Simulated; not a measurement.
# Gd3Hg3Cd2O2, r2SCAN: a self-consistent calculation at fixed positions

Program: an electronic-structure code (development build), plane waves with its own PAW datasets. The cell is a stack of two films. It was generated, and needn't be a real material.

## Input

Lengths are in Å, energies in eV and positions fractional. Keys for the starting density, mixing and convergence are left out.

```yaml
crystal:
  lattice:
    - [3.543124, 0.028091, -0.035203]
    - [-0.028091, -3.599234, 0.006708]
    - [-0.17321, -0.033004, 17.335104]
  atoms:
    - { symbol: Gd, position: [0.492987, 0.151532, 0.171389] }
    - { symbol: Gd, position: [0.512876, 0.092192, 0.425721] }
    - { symbol: Gd, position: [0.502063, 0.09701, 0.655084] }
    - { symbol: Hg, position: [0.05198, 0.577594, 0.0639] }
    - { symbol: Hg, position: [0.042004, 0.614647, 0.293004] }
    - { symbol: Hg, position: [0.972419, 0.63221, 0.552476] }
    - { symbol: Cd, position: [0.484117, 0.074519, 0.809528] }
    - { symbol: Cd, position: [0.96298, 0.507322, 0.924614] }
    - { symbol: O, position: [0.008194, 0.508634, 0.799475] }
    - { symbol: O, position: [0.394432, 0.976468, 0.918027] }
kpoints:
  mp_grid: { grid: [5, 5, 1], shift: [0.0, 0.5, 0.0] }
magnetization:
  spin_polarized: false
scf:
  occupations: { method: fermi_dirac }
  lower_state_search: standard
hamiltonian:
  pseudopotentials: { kind: paw }
  xc: r2scan
basis:
  ecutwfc: 500
```

## Result

- Free energy: -87171.0798 eV per cell, -8717.1080 eV per atom (its zero depends on the PAW datasets)
- Energy extrapolated to zero smearing: -87170.8975 eV per cell
- Valence electrons: 166
- k-points at the start of the run: 13
- Spin: not polarised

Electrons near each atom are the smooth valence density's integral over a sphere (radii in Å: Gd 1.40, Hg 1.40, Cd 1.40, O 0.95). The spheres may overlap, only waves up to 11 Å⁻¹ are summed, and the values aren't ionic charges.

| Atom | Electrons |
|---|---|
| Gd 1 | 15.88 |
| Gd 2 | 15.80 |
| Gd 3 | 15.94 |
| Hg 4 | 18.76 |
| Hg 5 | 18.65 |
| Hg 6 | 18.75 |
| Cd 7 | 18.98 |
| Cd 8 | 18.82 |
| O 9 | 5.54 |
| O 10 | 5.64 |

Long-wave Fourier components of the smooth valence density, as its integral over the cell times exp(-iG·r), in electrons:

| h k l | d, Å | Re | Im |
|---|---|---|---|
| 0 0 1 | 17.332 | 8.71 | 6.79 |
| 0 0 2 | 8.666 | 1.90 | 5.33 |
| 0 0 3 | 5.777 | -11.2 | 12.3 |
| 0 0 4 | 4.333 | -12.8 | -11.7 |
| 0 1 0 | 3.599 | -7.74 | -1.63 |
| 1 0 0 | 3.542 | 6.03 | -6.57 |
| 0 1 1 | 3.526 | -8.56 | 10.4 |
| 0 1 -1 | 3.521 | -23.9 | -15.3 |
| 1 0 -1 | 3.484 | 17.2 | 5.34 |
| 0 0 5 | 3.466 | -0.38 | -3.86 |
| 1 0 1 | 3.457 | 7.79 | -19.0 |
| 0 1 2 | 3.328 | -19.2 | 14.5 |
| 0 1 -2 | 3.320 | -19.9 | 12.9 |
| 1 0 -2 | 3.302 | 24.5 | 2.84 |

This state isn't known to be the ground state.
